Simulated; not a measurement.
# Pt4Se6, PBE: a self-consistent calculation at fixed positions

Program: an electronic-structure code (development build), plane waves with its own PAW datasets. The cell is a known structure type with other elements put in, then strained and with its atoms displaced. It was generated, and needn't be a real material.

## Input

Lengths are in Å, energies in eV and positions fractional. Keys for the starting density, mixing and convergence are left out.

```yaml
crystal:
  lattice:
    - [3.535376, 5.032302, 0.001033]
    - [3.535031, -5.032059, -0.001308]
    - [0.000284, -0.0017, -7.306437]
  atoms:
    - { symbol: Pt, position: [0.562309, 0.416634, 0.325644] }
    - { symbol: Pt, position: [0.422184, 0.565742, 0.825971] }
    - { symbol: Pt, position: [0.0971, 0.895207, 0.047597] }
    - { symbol: Pt, position: [0.893636, 0.101294, 0.547546] }
    - { symbol: Se, position: [0.783852, 0.203641, 0.997281] }
    - { symbol: Se, position: [0.200559, 0.780468, 0.499713] }
    - { symbol: Se, position: [0.066691, 0.40178, 0.170496] }
    - { symbol: Se, position: [0.944342, 0.600815, 0.66795] }
    - { symbol: Se, position: [0.611151, 0.936804, 0.173216] }
    - { symbol: Se, position: [0.388629, 0.063507, 0.67251] }
kpoints:
  mp_grid: { grid: [3, 3, 3], shift: [0.0, 0.0, 0.5] }
magnetization:
  spin_polarized: false
scf:
  occupations: { method: fermi_dirac, width: 0.0475 }
  lower_state_search: "off"
hamiltonian:
  pseudopotentials: { kind: paw }
  xc: pbe
total_charge: -1
basis:
  ecutwfc: 420
```

## Result

- Free energy: -82883.0159 eV per cell, -8288.3016 eV per atom (its zero depends on the PAW datasets)
- Energy extrapolated to zero smearing: -82882.9808 eV per cell
- Valence electrons: 169
- k-points at the start of the run: 14
- Spin: not polarised

Electrons near each atom are the smooth valence density's integral over a sphere (radii in Å: Pt 1.40, Se 1.40). The spheres may overlap, only waves up to 11 Å⁻¹ are summed, and the values aren't ionic charges.

| Atom | Electrons |
|---|---|
| Pt 1 | 16.58 |
| Pt 2 | 16.58 |
| Pt 3 | 16.59 |
| Pt 4 | 16.59 |
| Se 5 | 15.48 |
| Se 6 | 15.62 |
| Se 7 | 15.01 |
| Se 8 | 15.26 |
| Se 9 | 15.13 |
| Se 10 | 15.03 |

Long-wave Fourier components of the smooth valence density, as its integral over the cell times exp(-iG·r), in electrons:

| h k l | d, Å | Re | Im |
|---|---|---|---|
| 0 0 1 | 7.306 | -0.24 | 0.06 |
| 1 0 0 | 5.786 | 8.65 | -1.22 |
| 0 1 0 | 5.785 | 6.94 | -0.78 |
| 1 -1 0 | 5.032 | -24.0 | 0.41 |
| 0 1 1 | 4.536 | -9.83 | -6.13 |
| 1 0 -1 | 4.536 | -12.8 | 5.89 |
| 1 0 1 | 4.535 | 11.1 | 7.21 |
| 0 1 -1 | 4.535 | 11.4 | -5.45 |
| 1 -1 -1 | 4.145 | -10.9 | 18.7 |
| 1 -1 1 | 4.143 | 12.7 | 17.5 |
| 0 0 2 | 3.653 | 3.96 | -33.5 |
| 1 1 0 | 3.535 | 27.3 | 6.93 |
| 1 1 1 | 3.182 | 1.99 | 0.46 |
| 1 1 -1 | 3.182 | -1.65 | -0.58 |

This state isn't known to be the ground state.
